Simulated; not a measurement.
# F8Ag2Na2, a composed functional: a self-consistent calculation at fixed positions

Program: an electronic-structure code (development build), plane waves with its own PAW datasets. The cell is disordered. It was generated, and needn't be a real material.

## Input

Lengths are in Å, energies in eV and positions fractional. Keys for the starting density, mixing and convergence are left out.

```yaml
crystal:
  lattice:
    - [5.94712, -0.904402, -1.284591]
    - [0.901856, 4.870377, 1.005884]
    - [-0.519509, 0.502834, 6.121329]
  atoms:
    - { symbol: F, position: [0.079601, 0.120263, 0.747913] }
    - { symbol: F, position: [0.369007, 0.314063, 0.097411] }
    - { symbol: F, position: [0.077243, 0.429544, 0.91836] }
    - { symbol: F, position: [0.663654, 0.135777, 0.189845] }
    - { symbol: F, position: [0.877507, 0.146368, 0.907264] }
    - { symbol: F, position: [0.513793, 0.132934, 0.404964] }
    - { symbol: F, position: [0.248539, 0.644619, 0.107803] }
    - { symbol: F, position: [0.328393, 0.994674, 0.008374] }
    - { symbol: Ag, position: [0.835716, 0.781312, 0.597538] }
    - { symbol: Ag, position: [0.077008, 0.177293, 0.305413] }
    - { symbol: Na, position: [0.33813, 0.589709, 0.580541] }
    - { symbol: Na, position: [0.688077, 0.675756, 0.083601] }
kpoints:
  mp_grid: { grid: [3, 4, 3], shift: [0.5, 0.5, 0.5] }
magnetization:
  spin_polarized: false
scf:
  occupations: { method: gaussian, width: 0.0502 }
  lower_state_search: "off"
hamiltonian:
  pseudopotentials: { kind: paw }
  xc:
    exchange: { pbe: { weight: 1.0, kappa: 1.046, mu: 0.1996 } }
    correlation: { pbe: { weight: 1.0, beta: 0.0501 } }
basis:
  ecutwfc: 420
```

## Result

- Free energy: -24590.5340 eV per cell, -2049.2112 eV per atom (its zero depends on the PAW datasets)
- Energy extrapolated to zero smearing: -24590.5234 eV per cell
- Valence electrons: 112
- k-points at the start of the run: 18
- Spin: not polarised

Electrons near each atom are the smooth valence density's integral over a sphere (radii in Å: F 0.96, Ag 1.40, Na 1.40). The spheres may overlap, only waves up to 11 Å⁻¹ are summed, and the values aren't ionic charges.

| Atom | Electrons |
|---|---|
| F 1 | 6.56 |
| F 2 | 6.56 |
| F 3 | 6.59 |
| F 4 | 6.59 |
| F 5 | 6.55 |
| F 6 | 6.60 |
| F 7 | 6.55 |
| F 8 | 6.52 |
| Ag 9 | 17.78 |
| Ag 10 | 17.79 |
| Na 11 | 8.10 |
| Na 12 | 8.13 |

Long-wave Fourier components of the smooth valence density, as the integral over the cell of the density times exp(-iG·r), in electrons:

| h k l | d, Å | Re | Im |
|---|---|---|---|
| 1 0 0 | 5.850 | 15.1 | -5.29 |
| 0 0 1 | 5.659 | 5.65 | -10.8 |
| 1 0 -1 | 4.892 | 3.37 | -19.6 |
| 0 1 0 | 4.865 | 11.7 | -10.2 |
| 0 1 1 | 4.311 | -23.6 | -14.9 |
| 1 1 0 | 3.884 | -9.77 | 1.00 |
| 1 -1 -1 | 3.792 | -13.0 | -1.44 |
| 1 -1 0 | 3.612 | 20.8 | 15.7 |
| 1 0 1 | 3.556 | -9.89 | 3.24 |
| 0 1 -1 | 3.277 | 12.3 | -4.61 |
| 1 1 1 | 3.219 | -2.36 | -9.21 |
| 1 1 -1 | 3.186 | 4.97 | -10.8 |
| 2 0 -1 | 3.004 | 10.2 | -4.64 |
| 1 0 -2 | 2.926 | -20.2 | -13.4 |

This state isn't known to be the ground state.
